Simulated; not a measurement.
# Ti6P2, r2SCAN: a self-consistent calculation at fixed positions

Program: an electronic-structure code (development build), plane waves with its own PAW datasets. The cell is a known structure type with other elements put in, at an estimated volume. It was generated, and needn't be a real material.

## Input

Lengths are in Å, energies in eV and positions fractional. Keys for the starting density, mixing and convergence are left out.

```yaml
crystal:
  lattice:
    - [4.998917, 0.0, 0.0]
    - [0.0, 4.998917, 0.0]
    - [0.0, 0.0, 4.998917]
  atoms:
    - { symbol: Ti, position: [0.25, 0.0, 0.5] }
    - { symbol: Ti, position: [0.5, 0.75, 0.0] }
    - { symbol: Ti, position: [0.75, 0.0, 0.5] }
    - { symbol: Ti, position: [0.5, 0.25, 0.0] }
    - { symbol: Ti, position: [0.0, 0.5, 0.75] }
    - { symbol: Ti, position: [0.0, 0.5, 0.25] }
    - { symbol: P, position: [0.0, 0.0, 0.0] }
    - { symbol: P, position: [0.5, 0.5, 0.5] }
kpoints:
  mp_grid: { grid: [4, 4, 4], shift: [0.5, 0.5, 0.5] }
magnetization:
  spin_polarized: false
scf:
  occupations: { method: fermi_dirac, width: 0.0126 }
  lower_state_search: "off"
hamiltonian:
  pseudopotentials: { kind: paw }
  xc: r2scan
basis:
  ecutwfc: 500
```

## Result

- Free energy: -16549.3228 eV per cell, -2068.6654 eV per atom (its zero depends on the PAW datasets)
- Energy extrapolated to zero smearing: -16549.3181 eV per cell
- Valence electrons: 82
- k-points at the start of the run: 4
- Spin: not polarised

Electrons near each atom are the smooth valence density's integral over a sphere (radii in Å: Ti 1.40, P 1.39). The spheres may overlap, only waves up to 11 Å⁻¹ are summed, and the values aren't ionic charges.

| Atom | Electrons |
|---|---|
| Ti 1 | 11.06 |
| Ti 2 | 11.06 |
| Ti 3 | 11.06 |
| Ti 4 | 11.06 |
| Ti 5 | 11.06 |
| Ti 6 | 11.06 |
| P 7 | 4.67 |
| P 8 | 4.67 |

Long-wave Fourier components of the smooth valence density, as the integral over the cell of the density times exp(-iG·r), in electrons:

| h k l | d, Å | Re | Im |
|---|---|---|---|
| 0 1 1 | 3.535 | -11.8 | 0.00 |
| 0 1 -1 | 3.535 | -11.8 | 0.00 |
| 1 0 1 | 3.535 | -11.8 | 0.00 |
| 1 0 -1 | 3.535 | -11.8 | 0.00 |
| 1 1 0 | 3.535 | -11.8 | 0.00 |
| 1 -1 0 | 3.535 | -11.8 | 0.00 |
| 0 0 2 | 2.499 | 14.8 | 0.00 |
| 0 2 0 | 2.499 | 14.8 | 0.00 |
| 2 0 0 | 2.499 | 14.8 | 0.00 |
| 0 1 2 | 2.236 | 21.8 | 0.00 |
| 0 1 -2 | 2.236 | 21.8 | 0.00 |
| 0 2 1 | 2.236 | -21.8 | 0.00 |
| 0 2 -1 | 2.236 | -21.8 | 0.00 |
| 1 0 2 | 2.236 | -21.8 | 0.00 |

This state isn't known to be the ground state.
